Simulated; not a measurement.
# CsTeAg5Se2, PBE0: a self-consistent calculation at fixed positions

Program: an electronic-structure code (development build), plane waves with its own PAW datasets. The cell is a known structure type with other elements put in, at an estimated volume. It was generated, and needn't be a real material.

## Input

Lengths are in Å, energies in eV and positions fractional. Keys for the starting density, mixing and convergence are left out.

```yaml
crystal:
  lattice:
    - [4.425689, 0.0, 0.0]
    - [0.0, 4.425689, 0.0]
    - [0.0, 0.0, 11.534479]
  atoms:
    - { symbol: Cs, position: [0.5, 0.5, 0.5] }
    - { symbol: Te, position: [0.5, 0.5, 0.0] }
    - { symbol: Ag, position: [0.0, 0.0, 0.0] }
    - { symbol: Ag, position: [0.0, 0.5, 0.19644] }
    - { symbol: Ag, position: [0.5, 0.0, 0.19644] }
    - { symbol: Ag, position: [0.0, 0.5, 0.80356] }
    - { symbol: Ag, position: [0.5, 0.0, 0.80356] }
    - { symbol: Se, position: [0.0, 0.0, 0.31865] }
    - { symbol: Se, position: [0.0, 0.0, 0.68135] }
kpoints:
  mp_grid: { grid: [3, 3, 1], shift: [0, 0, 0] }
magnetization:
  spin_polarized: false
scf:
  occupations: { method: fermi_dirac, width: 0.0513 }
hamiltonian:
  pseudopotentials: { kind: paw }
  xc: pbe0
basis:
  ecutwfc: 420
```

## Result

The hybrid ran on the mesh above. Its free energy and density were then corrected to a 4×4×2 mesh, by adding the change that a PBE run showed between the two meshes.

- Free energy: -61568.8408 eV per cell, -6840.9823 eV per atom (its zero depends on the PAW datasets)
- Valence electrons: 152
- k-points at the start of the run: 3
- Spin: not polarised

Electrons near each atom are the smooth valence density's integral over a sphere (radii in Å: Cs 1.40, Te 1.40, Ag 1.40, Se 1.40). The spheres may overlap, only waves up to 11 Å⁻¹ are summed, and the values aren't ionic charges.

| Atom | Electrons |
|---|---|
| Cs 1 | 6.69 |
| Te 2 | 14.06 |
| Ag 3 | 17.87 |
| Ag 4 | 18.03 |
| Ag 5 | 18.03 |
| Ag 6 | 18.03 |
| Ag 7 | 18.03 |
| Se 8 | 15.08 |
| Se 9 | 15.08 |

Long-wave Fourier components of the smooth valence density, as its integral over the cell times exp(-iG·r), in electrons:

| h k l | d, Å | Re | Im |
|---|---|---|---|
| 0 0 1 | 11.534 | 36.8 | 0.00 |
| 0 0 2 | 5.767 | -34.5 | 0.00 |
| 0 1 0 | 4.426 | 24.6 | 0.00 |
| 1 0 0 | 4.426 | 24.6 | 0.00 |
| 0 1 1 | 4.132 | -2.67 | 0.00 |
| 0 1 -1 | 4.132 | -2.67 | 0.00 |
| 1 0 1 | 4.132 | -2.67 | 0.00 |
| 1 0 -1 | 4.132 | -2.67 | 0.00 |
| 0 0 3 | 3.845 | -3.92 | 0.00 |
| 0 1 2 | 3.511 | -16.1 | 0.00 |
| 0 1 -2 | 3.511 | -16.1 | 0.00 |
| 1 0 2 | 3.511 | -16.1 | 0.00 |
| 1 0 -2 | 3.511 | -16.1 | 0.00 |
| 1 1 0 | 3.129 | -3.81 | 0.00 |

This state isn't known to be the ground state.
